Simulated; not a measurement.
# Er2Te5Ge, PBE: a self-consistent calculation at fixed positions

Program: an electronic-structure code (development build), plane waves with its own PAW datasets. The cell is a crystal's, with a point defect. It was generated, and needn't be a real material.

## Input

Lengths are in Å, energies in eV and positions fractional. Keys for the starting density, mixing and convergence are left out.

```yaml
crystal:
  lattice:
    - [4.20586, 0.004405, -0.012283]
    - [2.089914, -12.692637, 0.007382]
    - [0.012288, 0.004579, -4.080594]
  atoms:
    - { symbol: Er, position: [0.30596, 0.335673, 0.269203], spin: 3.0 }
    - { symbol: Er, position: [0.682471, 0.643082, 0.710139], spin: 3.0 }
    - { symbol: Te, position: [0.233547, 0.605284, 0.268789] }
    - { symbol: Te, position: [0.858635, 0.40518, 0.657429] }
    - { symbol: Ge, position: [0.907488, 0.165938, 0.253689] }
    - { symbol: Te, position: [0.07921, 0.863117, 0.779492] }
    - { symbol: Te, position: [0.538404, 0.136864, 0.710304] }
    - { symbol: Te, position: [0.6258, 0.845423, 0.186088] }
kpoints:
  mp_grid: { grid: [4, 2, 5], shift: [0.0, 0.0, 0.0] }
magnetization:
  spin_polarized: true
scf:
  occupations: { method: gaussian, width: 0.1267 }
hamiltonian:
  pseudopotentials: { kind: paw }
  xc: pbe
basis:
  ecutwfc: 420
```

## Result

- Free energy: -63372.3787 eV per cell, -7921.5473 eV per atom (its zero depends on the PAW datasets)
- Energy extrapolated to zero smearing: -63372.3377 eV per cell
- Valence electrons: 138
- k-points at the start of the run: 22
- Spin: collinear
- Total spin moment of the cell: about 5.2 μB

Electrons near each atom are the smooth valence density's integral over a sphere (radii in Å: Er 1.40, Te 1.40, Ge 1.40). The spheres may overlap, only waves up to 11 Å⁻¹ are summed, and the values aren't ionic charges. The spin moments are the program's own, from other spheres that don't overlap.

| Atom | Electrons | Spin moment, μB |
|---|---|---|
| Er 1 | 20.11 | 2.56 |
| Er 2 | 20.03 | 2.57 |
| Te 3 | 14.34 | 0.02 |
| Te 4 | 14.37 | 0.01 |
| Ge 5 | 12.87 | -0.01 |
| Te 6 | 14.20 | 0.00 |
| Te 7 | 14.17 | 0.00 |
| Te 8 | 14.22 | 0.00 |

Long-wave Fourier components of the smooth valence density, as its integral over the cell times exp(-iG·r), in electrons:

| h k l | d, Å | Re | Im |
|---|---|---|---|
| 0 1 0 | 12.695 | -13.5 | 0.14 |
| 0 2 0 | 6.347 | -20.4 | -0.54 |
| 0 3 0 | 4.232 | -2.51 | 8.47 |
| 1 0 0 | 4.151 | -4.22 | 8.60 |
| 1 1 0 | 4.148 | -9.24 | 3.81 |
| 0 0 1 | 4.080 | -10.7 | -1.40 |
| 0 1 -1 | 3.887 | 27.2 | 6.22 |
| 0 1 1 | 3.882 | -3.69 | 11.3 |
| 1 -1 0 | 3.769 | 8.35 | 8.31 |
| 1 2 0 | 3.763 | 20.5 | 11.3 |
| 0 2 -1 | 3.436 | -12.0 | -3.88 |
| 0 2 1 | 3.429 | 8.06 | 16.6 |
| 1 -2 0 | 3.242 | -9.27 | -11.7 |
| 1 3 0 | 3.236 | 2.66 | -14.1 |

This state isn't known to be the ground state. An open f shell has many self-consistent states, and a run often ends in a higher one.
